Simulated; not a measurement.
# Re4B8, a composed functional: a self-consistent calculation at fixed positions

Program: an electronic-structure code (development build), plane waves with its own PAW datasets. The cell is a slab in vacuum. It was generated, and needn't be a real material.

## Input

Lengths are in Å, energies in eV and positions fractional. Keys for the starting density, mixing and convergence are left out.

```yaml
crystal:
  lattice:
    - [2.89679, 0.0, 0.0]
    - [1.432873, -2.550289, 0.0]
    - [0.0, 0.0, 30.38781905]
  atoms:
    - { symbol: Re, position: [0.278151, 0.465811, 0.47473858] }
    - { symbol: Re, position: [0.203433, 0.633197, 0.72028266] }
    - { symbol: Re, position: [0.643074, 0.725714, 0.35211447] }
    - { symbol: Re, position: [0.583918, 0.880202, 0.59768292] }
    - { symbol: B, position: [0.323584, 0.355889, 0.30378361] }
    - { symbol: B, position: [0.269095, 0.520475, 0.54748031] }
    - { symbol: B, position: [0.627353, 0.782249, 0.42621999] }
    - { symbol: B, position: [0.547804, 0.935881, 0.66926893] }
    - { symbol: B, position: [0.304002, 0.409447, 0.40327124] }
    - { symbol: B, position: [0.219901, 0.567061, 0.64577076] }
    - { symbol: B, position: [0.660814, 0.691388, 0.27971734] }
    - { symbol: B, position: [0.590312, 0.845849, 0.52518177] }
kpoints:
  mp_grid: { grid: [7, 7, 1], shift: [0.0, 0.5, 0.0] }
magnetization:
  spin_polarized: false
scf:
  occupations: { method: fermi_dirac }
  lower_state_search: "off"
hamiltonian:
  pseudopotentials: { kind: paw }
  xc: { exchange: r2scan, correlation: pbesol }
efield:
  axis: 3
  dipole_correction: true
basis:
  ecutwfc: 500
```

## Result

- Free energy: -44831.4862 eV per cell, -3735.9572 eV per atom (its zero depends on the PAW datasets)
- Energy extrapolated to zero smearing: -44831.4177 eV per cell
- Valence electrons: 84
- k-points at the start of the run: 25
- Spin: not polarised

Electrons near each atom are the smooth valence density's integral over a sphere (radii in Å: Re 1.40, B 1.15). The spheres may overlap, only waves up to 11 Å⁻¹ are summed, and the values aren't ionic charges.

| Atom | Electrons |
|---|---|
| Re 1 | 14.20 |
| Re 2 | 13.59 |
| Re 3 | 14.14 |
| Re 4 | 14.24 |
| B 5 | 3.33 |
| B 6 | 3.46 |
| B 7 | 3.49 |
| B 8 | 3.41 |
| B 9 | 3.45 |
| B 10 | 3.47 |
| B 11 | 2.80 |
| B 12 | 3.48 |

Long-wave Fourier components of the smooth valence density, as its integral over the cell times exp(-iG·r), in electrons:

| h k l | d, Å | Re | Im |
|---|---|---|---|
| 0 0 1 | 30.388 | -54.3 | 6.47 |
| 0 0 2 | 15.194 | 1.72 | -0.41 |
| 0 0 3 | 10.129 | 17.2 | -6.95 |
| 0 0 4 | 7.597 | -1.60 | 0.87 |
| 0 0 5 | 6.078 | -8.98 | 8.66 |
| 0 0 6 | 5.065 | 1.23 | -1.60 |
| 0 0 7 | 4.341 | 3.14 | -18.4 |
| 0 0 8 | 3.799 | 5.94 | 27.5 |
| 0 0 9 | 3.376 | -11.3 | -16.5 |
| 0 0 10 | 3.039 | 2.28 | 1.06 |
| 0 0 11 | 2.763 | 6.89 | 3.38 |
| 0 1 0 | 2.550 | -9.22 | 17.1 |
| 0 1 1 | 2.541 | 2.22 | -7.46 |
| 0 1 -1 | 2.541 | 8.33 | -10.7 |

This state isn't known to be the ground state.
